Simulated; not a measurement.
# S2CrI, B3LYP5: a self-consistent calculation at fixed positions

Program: an electronic-structure code (development build), plane waves with its own PAW datasets. The cell is a known structure type with other elements put in, then strained and with its atoms displaced. It was generated, and needn't be a real material.

## Input

Lengths are in Å, energies in eV and positions fractional. Keys for the starting density, mixing and convergence are left out.

```yaml
crystal:
  lattice:
    - [2.082806, 3.548258, 0.012464]
    - [-2.027053, 3.516069, -0.000594]
    - [-2.022117, 1.173633, 7.025542]
  atoms:
    - { symbol: S, position: [0.231289, 0.413357, 0.813525] }
    - { symbol: Cr, position: [0.876572, 0.261644, 0.619484], spin: 3.0 }
    - { symbol: S, position: [0.127029, 0.736215, 0.404928] }
    - { symbol: I, position: [0.996888, 0.899645, 0.007286] }
kpoints:
  mp_grid: { grid: [3, 3, 2], shift: [0, 0, 0] }
magnetization:
  spin_polarized: true
scf:
  occupations: { method: fermi_dirac }
hamiltonian:
  pseudopotentials: { kind: paw }
  xc: b3lyp5
basis:
  ecutwfc: 420
```

## Result

The hybrid ran on the mesh above. Its free energy and density were then corrected to a 5×5×3 mesh, by adding the change that a BLYP run showed between the two meshes.

- Free energy: -12711.2487 eV per cell, -3177.8122 eV per atom (its zero depends on the PAW datasets)
- Valence electrons: 43
- k-points at the start of the run: 10
- Spin: collinear
- Total spin moment of the cell: about 3.1 μB

Electrons near each atom are the smooth valence density's integral over a sphere (radii in Å: S 1.32, Cr 1.40, I 1.40). The spheres may overlap, only waves up to 11 Å⁻¹ are summed, and the values aren't ionic charges. The spin moments are the program's own, from other spheres that don't overlap.

| Atom | Electrons | Spin moment, μB |
|---|---|---|
| S 1 | 5.29 | -0.42 |
| Cr 2 | 12.86 | 3.46 |
| S 3 | 5.11 | -0.05 |
| I 4 | 15.10 | -0.20 |

Long-wave Fourier components of the smooth valence density, as its integral over the cell times exp(-iG·r), in electrons:

| h k l | d, Å | Re | Im |
|---|---|---|---|
| 0 0 1 | 7.030 | 3.49 | 9.76 |
| 1 0 0 | 3.530 | 21.3 | 1.78 |
| 0 0 2 | 3.515 | 11.0 | -5.77 |
| 1 1 0 | 3.481 | 15.7 | 4.02 |
| 0 1 1 | 3.478 | 19.4 | 7.46 |
| 1 0 -1 | 3.380 | 7.29 | -7.80 |
| 1 1 1 | 3.352 | 6.27 | 12.4 |
| 0 1 0 | 3.350 | 5.21 | -2.01 |
| 1 0 1 | 2.970 | 0.60 | -0.53 |
| 1 1 -1 | 2.930 | -2.75 | 8.87 |
| 0 1 2 | 2.927 | -0.64 | 5.36 |
| 1 0 -2 | 2.718 | 0.90 | 7.00 |
| 1 1 2 | 2.712 | 0.23 | -1.35 |
| 0 1 -1 | 2.711 | -1.12 | 12.0 |

This state isn't known to be the ground state. A hybrid can settle in a wrong state on a partly filled d or f shell, so these values are doubtful.
